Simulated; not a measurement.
# Zr2N2Cl2, PBE0: a self-consistent calculation at fixed positions

Program: an electronic-structure code (development build), plane waves with its own PAW datasets. The cell is a known structure type with other elements put in, at an estimated volume. It was generated, and needn't be a real material.

## Input

Lengths are in Å, energies in eV and positions fractional. Keys for the starting density, mixing and convergence are left out.

```yaml
crystal:
  lattice:
    - [4.01569, 0.0, 0.0]
    - [0.0, 3.493728, 0.0]
    - [0.0, 0.0, 8.488949]
  atoms:
    - { symbol: Zr, position: [0.0, 0.5, 0.095] }
    - { symbol: Zr, position: [0.5, 0.0, 0.905] }
    - { symbol: "N", position: [0.0, 0.0, 0.965] }
    - { symbol: "N", position: [0.5, 0.5, 0.035] }
    - { symbol: Cl, position: [0.0, 0.0, 0.35] }
    - { symbol: Cl, position: [0.5, 0.5, 0.65] }
kpoints:
  mp_grid: { grid: [3, 3, 1], shift: [0, 0, 0] }
magnetization:
  spin_polarized: false
scf:
  occupations: { method: fermi_dirac, width: 0.0372 }
hamiltonian:
  pseudopotentials: { kind: paw }
  xc: pbe0
basis:
  ecutwfc: 420
```

## Result

The hybrid ran on the mesh above. Its free energy and density were then corrected to a 5×5×2 mesh, by adding the change that a PBE run showed between the two meshes.

- Free energy: -11310.8574 eV per cell, -1885.1429 eV per atom (its zero depends on the PAW datasets)
- Valence electrons: 48
- k-points at the start of the run: 4
- Spin: not polarised

Electrons near each atom are the smooth valence density's integral over a sphere (radii in Å: Zr 1.40, N 1.02, Cl 1.28). The spheres may overlap, only waves up to 11 Å⁻¹ are summed, and the values aren't ionic charges.

| Atom | Electrons |
|---|---|
| Zr 1 | 10.45 |
| Zr 2 | 10.45 |
| N 3 | 5.22 |
| N 4 | 5.22 |
| Cl 5 | 6.19 |
| Cl 6 | 6.19 |

Long-wave Fourier components of the smooth valence density, as its integral over the cell times exp(-iG·r), in electrons:

| h k l | d, Å | Re | Im |
|---|---|---|---|
| 0 0 1 | 8.489 | 19.4 | 0.00 |
| 0 0 2 | 4.245 | 10.6 | 0.00 |
| 1 0 1 | 3.630 | 0.00 | -13.3 |
| 1 0 -1 | 3.630 | 0.00 | 13.3 |
| 0 1 1 | 3.231 | 0.00 | 2.28 |
| 0 1 -1 | 3.231 | 0.00 | -2.28 |
| 1 0 2 | 2.917 | 0.00 | -1.29 |
| 1 0 -2 | 2.917 | 0.00 | 1.29 |
| 0 0 3 | 2.830 | 9.43 | 0.00 |
| 0 1 2 | 2.697 | 0.00 | 17.9 |
| 0 1 -2 | 2.697 | 0.00 | -17.9 |
| 1 1 0 | 2.636 | 2.05 | 0.00 |
| 1 -1 0 | 2.636 | 2.05 | 0.00 |
| 1 1 1 | 2.517 | -4.82 | 0.00 |

This state isn't known to be the ground state.
